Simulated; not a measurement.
# Tm4Ir8, PBE: a self-consistent calculation at fixed positions

Program: an electronic-structure code (development build), plane waves with its own PAW datasets. The cell matches entry 1523513 of the Crystallography Open Database, at 1.039 times its volume per atom.

## Input

Lengths are in Å, energies in eV and positions fractional. Keys for the starting density, mixing and convergence are left out.

```yaml
crystal:
  lattice:
    - [3.7873968, 3.7873968, 7.5747936]
    - [-3.7873968, 3.7873968, 0.0]
    - [3.7873968, 3.7873968, 0.0]
  atoms:
    - { symbol: Tm, position: [0.0, 0.0, 0.0] }
    - { symbol: Tm, position: [0.5, 0.5, 0.0] }
    - { symbol: Tm, position: [0.25, 0.0, 0.25] }
    - { symbol: Tm, position: [0.75, 0.5, 0.25] }
    - { symbol: Ir, position: [0.125, 0.5, 0.625] }
    - { symbol: Ir, position: [0.625, 0.0, 0.625] }
    - { symbol: Ir, position: [0.375, 0.75, 0.625] }
    - { symbol: Ir, position: [0.875, 0.25, 0.625] }
    - { symbol: Ir, position: [0.125, 0.5, 0.125] }
    - { symbol: Ir, position: [0.625, 0.0, 0.125] }
    - { symbol: Ir, position: [0.375, 0.25, 0.625] }
    - { symbol: Ir, position: [0.875, 0.75, 0.625] }
kpoints:
  mp_grid: { grid: [3, 4, 4], shift: [0.5, 0.0, 0.5] }
magnetization:
  spin_polarized: true
scf:
  occupations: { method: fermi_dirac }
hamiltonian:
  pseudopotentials: { kind: paw }
  xc: pbe
basis:
  ecutwfc: 420
```

## Result

- Free energy: -147137.3004 eV per cell, -12261.4417 eV per atom (its zero depends on the PAW datasets)
- Energy extrapolated to zero smearing: -147136.7521 eV per cell
- Valence electrons: 228
- k-points at the start of the run: 24 (the crystal's symmetry wasn't imposed)
- Spin: collinear

Electrons near each atom are the smooth valence density's integral over a sphere (radii in Å: Tm 1.40, Ir 1.40). The spheres may overlap, only waves up to 11 Å⁻¹ are summed, and the values aren't ionic charges. The spin moments are the program's own, from other spheres that don't overlap.

| Atom | Electrons | Spin moment, μB |
|---|---|---|
| Tm 1 | 20.87 | 1.48 |
| Tm 2 | 20.87 | 1.48 |
| Tm 3 | 20.87 | 1.48 |
| Tm 4 | 20.87 | 1.48 |
| Ir 5 | 16.17 | 0.06 |
| Ir 6 | 16.17 | 0.06 |
| Ir 7 | 16.17 | 0.06 |
| Ir 8 | 16.17 | 0.06 |
| Ir 9 | 16.17 | 0.06 |
| Ir 10 | 16.17 | 0.06 |
| Ir 11 | 16.17 | 0.06 |
| Ir 12 | 16.17 | 0.06 |

Long-wave Fourier components of the smooth valence density, as its integral over the cell times exp(-iG·r), in electrons:

| h k l | d, Å | Re | Im |
|---|---|---|---|
| 1 1 0 | 4.373 | 0.51 | -0.51 |
| 1 -1 0 | 4.373 | 0.51 | -0.51 |
| 0 0 1 | 4.373 | 0.50 | -0.50 |
| 2 0 1 | 4.373 | 0.50 | 0.50 |
| 0 2 0 | 2.678 | 58.2 | 0.00 |
| 1 1 -1 | 2.678 | 58.2 | 0.00 |
| 1 -1 -1 | 2.678 | 58.2 | 0.00 |
| 3 1 1 | 2.678 | 58.2 | 0.00 |
| 3 -1 1 | 2.678 | 58.2 | 0.00 |
| 2 0 2 | 2.678 | 58.2 | 0.00 |
| 0 2 1 | 2.284 | 46.2 | -46.2 |
| 2 0 -1 | 2.284 | 46.2 | -46.2 |
| 2 2 1 | 2.284 | 46.2 | 46.2 |
| 3 1 0 | 2.284 | 46.2 | 46.2 |

This state isn't known to be the ground state. An open f shell has many self-consistent states, and a run often ends in a higher one.
